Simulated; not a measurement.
# InAg2Ce, a composed functional: a self-consistent calculation at fixed positions

Program: an electronic-structure code (development build), plane waves with its own PAW datasets. The cell is strained, with displaced atoms. It was generated, and needn't be a real material.

## Input

Lengths are in Å, energies in eV and positions fractional. Keys for the starting density, mixing and convergence are left out.

```yaml
crystal:
  lattice:
    - [-0.030741, 3.618833, 3.561972]
    - [3.584189, -0.026168, 3.557399]
    - [3.618125, 3.648195, -0.060104]
  atoms:
    - { symbol: In, position: [0.518764, 0.468543, 0.536841] }
    - { symbol: Ag, position: [0.272031, 0.243954, 0.241274] }
    - { symbol: Ag, position: [0.750015, 0.743526, 0.755637] }
    - { symbol: Ce, position: [0.978683, 0.984089, 0.99], spin: 1.0 }
kpoints:
  mp_grid: { grid: [3, 3, 3], shift: [0, 0, 0] }
magnetization:
  spin_polarized: true
scf:
  occupations: { method: fermi_dirac }
hamiltonian:
  pseudopotentials: { kind: paw }
  xc:
    exchange: pbe
    correlation: pbe
    exx: { coeff: 0.255, omega: 0.285 }
basis:
  ecutwfc: 420
```

## Result

The hybrid ran on the mesh above. Its free energy and density were then corrected to a 4×4×4 mesh, by adding the change that a PBE run showed between the two meshes.

- Free energy: -27369.9768 eV per cell, -6842.4942 eV per atom (its zero depends on the PAW datasets)
- Valence electrons: 63
- k-points at the start of the run: 14
- Spin: collinear
- Total spin moment of the cell: about 1.3 μB

Electrons near each atom are the smooth valence density's integral over a sphere (radii in Å: In 1.40, Ag 1.40, Ce 1.40). The spheres may overlap, only waves up to 11 Å⁻¹ are summed, and the values aren't ionic charges. The spin moments are the program's own, from other spheres that don't overlap.

| Atom | Electrons | Spin moment, μB |
|---|---|---|
| In 1 | 11.42 | 0.01 |
| Ag 2 | 18.10 | 0.02 |
| Ag 3 | 18.11 | 0.02 |
| Ce 4 | 9.30 | 1.01 |

Long-wave Fourier components of the smooth valence density, as its integral over the cell times exp(-iG·r), in electrons:

| h k l | d, Å | Re | Im |
|---|---|---|---|
| 0 0 1 | 4.225 | -0.95 | 2.67 |
| 1 0 0 | 4.179 | -4.70 | 2.21 |
| 0 1 0 | 4.172 | -2.49 | -1.18 |
| 1 1 1 | 4.132 | -2.05 | 3.45 |
| 1 0 1 | 3.646 | -14.4 | -0.11 |
| 0 1 1 | 3.616 | -13.8 | -0.72 |
| 1 1 0 | 3.589 | -13.9 | 2.92 |
| 0 1 -1 | 2.578 | 31.5 | 3.47 |
| 1 0 -1 | 2.571 | 31.8 | -0.78 |
| 1 1 2 | 2.568 | 31.3 | -1.49 |
| 1 -1 0 | 2.567 | 31.5 | -4.30 |
| 2 1 1 | 2.538 | 30.9 | -2.32 |
| 1 2 1 | 2.525 | 31.1 | 1.93 |
| 1 0 2 | 2.207 | -2.71 | 3.58 |

This state isn't known to be the ground state. An open f shell has many self-consistent states, and a run often ends in a higher one.
